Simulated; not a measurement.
# Ce2Cd2Cs2Se6, PBE: a self-consistent calculation at fixed positions

Program: an electronic-structure code (development build), plane waves with its own PAW datasets. The cell is a slab in vacuum. It was generated, and needn't be a real material.

## Input

Lengths are in Å, energies in eV and positions fractional. Keys for the starting density, mixing and convergence are left out.

```yaml
crystal:
  lattice:
    - [13.96308, 0.0, 0.0]
    - [-0.745513, 4.326826, 0.0]
    - [0.0, 0.0, 15.926723]
  atoms:
    - { symbol: Ce, position: [0.96022, 0.057842, 0.041823] }
    - { symbol: Ce, position: [0.312361, 0.187082, 0.242287] }
    - { symbol: Cd, position: [0.461409, 0.750437, 0.393785] }
    - { symbol: Cd, position: [0.177814, 0.67432, 0.105691] }
    - { symbol: Cs, position: [0.62771, 0.870741, 0.157238] }
    - { symbol: Cs, position: [0.991782, 0.517361, 0.351652] }
    - { symbol: Se, position: [0.542327, 0.32177, 0.273833] }
    - { symbol: Se, position: [0.095197, 0.157499, 0.193366] }
    - { symbol: Se, position: [0.862424, 0.555302, 0.107298] }
    - { symbol: Se, position: [0.352756, 0.686317, 0.112878] }
    - { symbol: Se, position: [0.792484, 0.9508, 0.356032] }
    - { symbol: Se, position: [0.270178, 0.750101, 0.359192] }
kpoints:
  mp_grid: { grid: [2, 4, 1], shift: [0.5, 0.5, 0.0] }
magnetization:
  spin_polarized: false
scf:
  occupations: { method: fermi_dirac }
  lower_state_search: "off"
hamiltonian:
  pseudopotentials: { kind: paw }
  xc: pbe
basis:
  ecutwfc: 420
```

## Result

- Free energy: -73823.9884 eV per cell, -6151.9990 eV per atom (its zero depends on the PAW datasets)
- Energy extrapolated to zero smearing: -73823.5879 eV per cell
- Valence electrons: 178
- k-points at the start of the run: 4
- Spin: not polarised

Electrons near each atom are the smooth valence density's integral over a sphere (radii in Å: Ce 1.40, Cd 1.40, Cs 1.40, Se 1.40). The spheres may overlap, only waves up to 11 Å⁻¹ are summed, and the values aren't ionic charges.

| Atom | Electrons |
|---|---|
| Ce 1 | 9.35 |
| Ce 2 | 9.28 |
| Cd 3 | 18.51 |
| Cd 4 | 18.75 |
| Cs 5 | 6.72 |
| Cs 6 | 6.69 |
| Se 7 | 14.90 |
| Se 8 | 14.98 |
| Se 9 | 15.07 |
| Se 10 | 15.04 |
| Se 11 | 14.70 |
| Se 12 | 15.04 |

Long-wave Fourier components of the smooth valence density, as its integral over the cell times exp(-iG·r), in electrons:

| h k l | d, Å | Re | Im |
|---|---|---|---|
| 0 0 1 | 15.927 | 18.9 | -128 |
| 1 0 0 | 13.760 | -0.60 | -29.1 |
| 1 0 1 | 10.412 | 6.98 | -1.77 |
| 1 0 -1 | 10.412 | 51.9 | -15.3 |
| 0 0 2 | 7.963 | -24.4 | -11.5 |
| 1 0 2 | 6.892 | 0.18 | -22.6 |
| 1 0 -2 | 6.892 | 27.9 | 35.7 |
| 2 0 0 | 6.880 | -2.46 | 18.1 |
| 2 0 1 | 6.316 | 0.16 | -2.23 |
| 2 0 -1 | 6.316 | -11.7 | -9.49 |
| 0 0 3 | 5.309 | 10.2 | -50.0 |
| 2 0 2 | 5.206 | -14.0 | 26.6 |
| 2 0 -2 | 5.206 | 14.6 | 8.93 |
| 1 0 3 | 4.953 | -16.3 | 2.66 |

This state isn't known to be the ground state.
